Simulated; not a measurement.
# Se4Cr2K2, PBE: a self-consistent calculation at fixed positions

Program: an electronic-structure code (development build), plane waves with its own PAW datasets. The cell is strained, with displaced atoms. It was generated, and needn't be a real material.

## Input

Lengths are in Å, energies in eV and positions fractional. Keys for the starting density, mixing and convergence are left out.

```yaml
crystal:
  lattice:
    - [3.355582, 5.818767, 0.00499]
    - [3.349622, -1.936148, -0.002781]
    - [-1.11206, 1.930313, -7.526248]
  atoms:
    - { symbol: Se, position: [0.379734, 0.346063, 0.186141] }
    - { symbol: Se, position: [0.892422, 0.831192, 0.174263] }
    - { symbol: Se, position: [0.121197, 0.15448, 0.815442] }
    - { symbol: Se, position: [0.611673, 0.654581, 0.814966] }
    - { symbol: Cr, position: [0.250694, 0.751359, 0.998587] }
    - { symbol: Cr, position: [0.751236, 0.255051, 0.008455] }
    - { symbol: K, position: [0.001936, 0.488999, 0.506676] }
    - { symbol: K, position: [0.500222, 0.999905, 0.497761] }
kpoints:
  mp_grid: { grid: [3, 5, 3], shift: [0.0, 0.5, 0.5] }
magnetization:
  spin_polarized: false
scf:
  occupations: { method: gaussian, width: 0.0162 }
  lower_state_search: "off"
hamiltonian:
  pseudopotentials: { kind: paw }
  xc: pbe
basis:
  ecutwfc: 420
```

## Result

- Free energy: -31710.6141 eV per cell, -3963.8268 eV per atom (its zero depends on the PAW datasets)
- Energy extrapolated to zero smearing: -31710.6124 eV per cell
- Valence electrons: 110
- k-points at the start of the run: 23
- Spin: not polarised

Electrons near each atom are the smooth valence density's integral over a sphere (radii in Å: Se 1.40, Cr 1.40, K 1.40). The spheres may overlap, only waves up to 11 Å⁻¹ are summed, and the values aren't ionic charges.

| Atom | Electrons |
|---|---|
| Se 1 | 15.04 |
| Se 2 | 15.07 |
| Se 3 | 15.04 |
| Se 4 | 15.02 |
| Cr 5 | 13.11 |
| Cr 6 | 13.05 |
| K 7 | 7.86 |
| K 8 | 7.86 |

Long-wave Fourier components of the smooth valence density, as its integral over the cell times exp(-iG·r), in electrons:

| h k l | d, Å | Re | Im |
|---|---|---|---|
| 0 0 1 | 7.529 | 34.7 | 0.04 |
| 1 0 0 | 6.645 | 0.21 | -1.63 |
| 1 0 1 | 5.387 | 1.14 | -0.40 |
| 1 0 -1 | 4.657 | 0.61 | 0.49 |
| 0 0 2 | 3.764 | 0.05 | -2.16 |
| 0 1 0 | 3.749 | -1.22 | 0.21 |
| 0 1 -1 | 3.746 | 0.22 | 0.60 |
| 1 0 2 | 3.501 | 2.90 | -0.73 |
| 2 0 0 | 3.323 | -3.21 | -0.03 |
| 1 -1 1 | 3.317 | -1.76 | -0.54 |
| 1 1 0 | 3.315 | 2.17 | -0.92 |
| 2 0 1 | 3.218 | 13.3 | 0.93 |
| 1 -1 0 | 3.217 | 13.6 | -1.11 |
| 1 1 -1 | 3.212 | -13.6 | 0.41 |

This state isn't known to be the ground state.
